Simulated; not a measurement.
# Pr4Ge4Cu2, a composed functional: a self-consistent calculation at fixed positions

Program: an electronic-structure code (development build), plane waves with its own PAW datasets. The cell is a known structure type with other elements put in, at an estimated volume. It was generated, and needn't be a real material.

## Input

Lengths are in Å, energies in eV and positions fractional. Keys for the starting density, mixing and convergence are left out.

```yaml
crystal:
  lattice:
    - [7.33738162, 0.0, 0.0]
    - [0.0, 7.33738162, 0.0]
    - [0.0, 0.0, 4.32154762]
  atoms:
    - { symbol: Pr, position: [0.17829, 0.67829, 0.5] }
    - { symbol: Pr, position: [0.32171, 0.17829, 0.5] }
    - { symbol: Pr, position: [0.82171, 0.32171, 0.5] }
    - { symbol: Pr, position: [0.67829, 0.82171, 0.5] }
    - { symbol: Ge, position: [0.37965, 0.87966, 0.0] }
    - { symbol: Ge, position: [0.12034, 0.37965, 0.0] }
    - { symbol: Ge, position: [0.62035, 0.12034, 0.0] }
    - { symbol: Ge, position: [0.87966, 0.62035, 0.0] }
    - { symbol: Cu, position: [0.0, 0.0, 0.0] }
    - { symbol: Cu, position: [0.5, 0.5, 0.0] }
kpoints:
  mp_grid: { grid: [3, 3, 4], shift: [0.5, 0.5, 0.0] }
magnetization:
  spin_polarized: false
scf:
  occupations: { method: fermi_dirac, width: 0.0412 }
  lower_state_search: "off"
hamiltonian:
  pseudopotentials: { kind: paw }
  xc:
    exchange: { pbe: { weight: 1.0, kappa: 0.788, mu: 0.2658 } }
    correlation: pbesol
basis:
  ecutwfc: 420
```

## Result

- Free energy: -58561.4662 eV per cell, -5856.1466 eV per atom (its zero depends on the PAW datasets)
- Energy extrapolated to zero smearing: -58561.2384 eV per cell
- Valence electrons: 146
- k-points at the start of the run: 9
- Spin: not polarised

Electrons near each atom are the smooth valence density's integral over a sphere (radii in Å: Pr 1.40, Ge 1.40, Cu 1.40). The spheres may overlap, only waves up to 11 Å⁻¹ are summed, and the values aren't ionic charges.

| Atom | Electrons |
|---|---|
| Pr 1 | 10.43 |
| Pr 2 | 10.43 |
| Pr 3 | 10.43 |
| Pr 4 | 10.43 |
| Ge 5 | 13.08 |
| Ge 6 | 13.08 |
| Ge 7 | 13.08 |
| Ge 8 | 13.08 |
| Cu 9 | 18.17 |
| Cu 10 | 18.17 |

Long-wave Fourier components of the smooth valence density, as its integral over the cell times exp(-iG·r), in electrons:

| h k l | d, Å | Re | Im |
|---|---|---|---|
| 1 1 0 | 5.188 | 1.49 | 0.00 |
| 1 -1 0 | 5.188 | 1.49 | 0.00 |
| 0 0 1 | 4.322 | 45.8 | 0.00 |
| 0 2 0 | 3.669 | 16.4 | 0.00 |
| 2 0 0 | 3.669 | 16.4 | 0.00 |
| 1 1 1 | 3.321 | 13.7 | 0.00 |
| 1 1 -1 | 3.321 | 13.7 | 0.00 |
| 1 -1 1 | 3.321 | 13.7 | 0.00 |
| 1 -1 -1 | 3.321 | 13.7 | 0.00 |
| 1 2 0 | 3.281 | 10.4 | 0.00 |
| 1 -2 0 | 3.281 | -10.4 | 0.00 |
| 2 1 0 | 3.281 | -10.4 | 0.00 |
| 2 -1 0 | 3.281 | 10.4 | 0.00 |
| 0 2 1 | 2.797 | 42.7 | 0.00 |

This state isn't known to be the ground state.
